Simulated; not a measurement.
# Na2Ge2Au2, a composed functional: a self-consistent calculation at fixed positions

Program: an electronic-structure code (development build), plane waves with its own PAW datasets. The cell is strained, with displaced atoms. It was generated, and needn't be a real material.

## Input

Lengths are in Å, energies in eV and positions fractional. Keys for the starting density, mixing and convergence are left out.

```yaml
crystal:
  lattice:
    - [-2.205182, 3.642341, 3.770264]
    - [4.422458, 0.00347, 0.003766]
    - [2.210862, 3.616961, -3.742535]
  atoms:
    - { symbol: Na, position: [0.638971, 0.696574, 0.388605] }
    - { symbol: Na, position: [0.24927, 0.70859, 0.83565] }
    - { symbol: Ge, position: [0.604374, 0.413692, 0.039728] }
    - { symbol: Ge, position: [0.062408, 0.374683, 0.360653] }
    - { symbol: Au, position: [0.199725, 0.056509, 0.193204] }
    - { symbol: Au, position: [0.754038, 0.014972, 0.767961] }
kpoints:
  mp_grid: { grid: [4, 5, 4], shift: [0.0, 0.5, 0.0] }
magnetization:
  spin_polarized: false
scf:
  occupations: { method: fermi_dirac }
  lower_state_search: "off"
hamiltonian:
  pseudopotentials: { kind: paw }
  xc: { exchange: r2scan, correlation: pbe }
basis:
  ecutwfc: 500
```

## Result

- Free energy: -37905.2130 eV per cell, -6317.5355 eV per atom (its zero depends on the PAW datasets)
- Energy extrapolated to zero smearing: -37905.1873 eV per cell
- Valence electrons: 84
- k-points at the start of the run: 42
- Spin: not polarised

Electrons near each atom are the smooth valence density's integral over a sphere (radii in Å: Na 1.40, Ge 1.40, Au 1.40). The spheres may overlap, only waves up to 11 Å⁻¹ are summed, and the values aren't ionic charges.

| Atom | Electrons |
|---|---|
| Na 1 | 8.39 |
| Na 2 | 8.44 |
| Ge 3 | 13.14 |
| Ge 4 | 13.02 |
| Au 5 | 18.09 |
| Au 6 | 17.92 |

Long-wave Fourier components of the smooth valence density, as its integral over the cell times exp(-iG·r), in electrons:

| h k l | d, Å | Re | Im |
|---|---|---|---|
| 1 0 0 | 5.242 | 1.95 | 1.74 |
| 0 0 1 | 5.202 | 9.40 | -9.69 |
| 0 1 0 | 3.814 | 5.75 | -5.63 |
| 1 -1 -1 | 3.809 | 19.4 | -2.31 |
| 0 1 1 | 3.779 | -9.29 | 5.70 |
| 1 -1 0 | 3.774 | 7.20 | 7.38 |
| 1 0 -1 | 3.758 | 8.21 | 4.31 |
| 1 0 1 | 3.630 | -26.9 | -8.05 |
| 1 1 0 | 2.672 | 4.17 | -8.27 |
| 2 -1 -1 | 2.666 | 6.18 | 0.97 |
| 0 1 -1 | 2.660 | 11.8 | -11.1 |
| 1 -1 -2 | 2.658 | 26.5 | -4.26 |
| 1 1 1 | 2.636 | -8.22 | 16.7 |
| 2 -1 0 | 2.631 | -17.4 | 17.6 |

This state isn't known to be the ground state.
